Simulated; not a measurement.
# Lu2Cl2O4H4, PBE: a self-consistent calculation at fixed positions

Program: an electronic-structure code (development build), plane waves with its own PAW datasets. The cell is disordered. It was generated, and needn't be a real material.

## Input

Lengths are in Å, energies in eV and positions fractional. Keys for the starting density, mixing and convergence are left out.

```yaml
crystal:
  lattice:
    - [5.28988, 0.315348, -1.429535]
    - [0.41329, 6.362307, -0.489049]
    - [-0.331246, 0.691387, 4.704165]
  atoms:
    - { symbol: Lu, position: [0.996078, 0.105348, 0.871634] }
    - { symbol: Lu, position: [0.267209, 0.524162, 0.511249] }
    - { symbol: Cl, position: [0.627938, 0.795472, 0.879313] }
    - { symbol: Cl, position: [0.719502, 0.455231, 0.178749] }
    - { symbol: O, position: [0.911222, 0.546664, 0.817189] }
    - { symbol: O, position: [0.441493, 0.828656, 0.216439] }
    - { symbol: H, position: [0.424455, 0.318647, 0.149256] }
    - { symbol: H, position: [0.432153, 0.062908, 0.348595] }
    - { symbol: O, position: [0.802786, 0.789427, 0.444997] }
    - { symbol: O, position: [0.527097, 0.103716, 0.014086] }
    - { symbol: H, position: [0.098673, 0.99085, 0.418877] }
    - { symbol: H, position: [0.006889, 0.230133, 0.36482] }
kpoints:
  mp_grid: { grid: [4, 3, 4], shift: [0.0, 0.0, 0.5] }
magnetization:
  spin_polarized: false
scf:
  occupations: { method: fermi_dirac }
  lower_state_search: "off"
hamiltonian:
  pseudopotentials: { kind: paw }
  xc: pbe
basis:
  ecutwfc: 420
```

## Result

- Free energy: -33942.9261 eV per cell, -2828.5772 eV per atom (its zero depends on the PAW datasets)
- Energy extrapolated to zero smearing: -33942.8299 eV per cell
- Valence electrons: 92
- k-points at the start of the run: 24
- Spin: not polarised

Electrons near each atom are the smooth valence density's integral over a sphere (radii in Å: Lu 1.40, Cl 1.28, O 0.95, H 0.66). The spheres may overlap, only waves up to 11 Å⁻¹ are summed, and the values aren't ionic charges.

| Atom | Electrons |
|---|---|
| Lu 1 | 22.48 |
| Lu 2 | 22.48 |
| Cl 3 | 6.17 |
| Cl 4 | 6.23 |
| O 5 | 5.39 |
| O 6 | 5.39 |
| H 7 | 0.51 |
| H 8 | 0.43 |
| O 9 | 5.30 |
| O 10 | 5.41 |
| H 11 | 0.52 |
| H 12 | 0.56 |

Long-wave Fourier components of the smooth valence density, as its integral over the cell times exp(-iG·r), in electrons:

| h k l | d, Å | Re | Im |
|---|---|---|---|
| 0 1 0 | 6.290 | -3.89 | 0.37 |
| 1 0 0 | 5.133 | 10.2 | -5.52 |
| 0 0 1 | 4.492 | 1.96 | 10.1 |
| 1 1 0 | 4.353 | 5.50 | 0.41 |
| 1 0 -1 | 4.117 | 6.48 | 0.52 |
| 0 1 1 | 3.873 | 35.8 | -8.16 |
| 1 -1 0 | 3.684 | 9.81 | 26.3 |
| 1 1 -1 | 3.492 | -0.20 | -32.4 |
| 0 1 -1 | 3.471 | 20.2 | -19.7 |
| 1 -1 -1 | 3.399 | 11.2 | -22.8 |
| 0 2 0 | 3.145 | 19.6 | -19.3 |
| 1 0 1 | 2.936 | 5.14 | 36.3 |
| 1 2 0 | 2.909 | 0.39 | -33.8 |
| 1 1 1 | 2.855 | 4.33 | -19.6 |

This state isn't known to be the ground state.
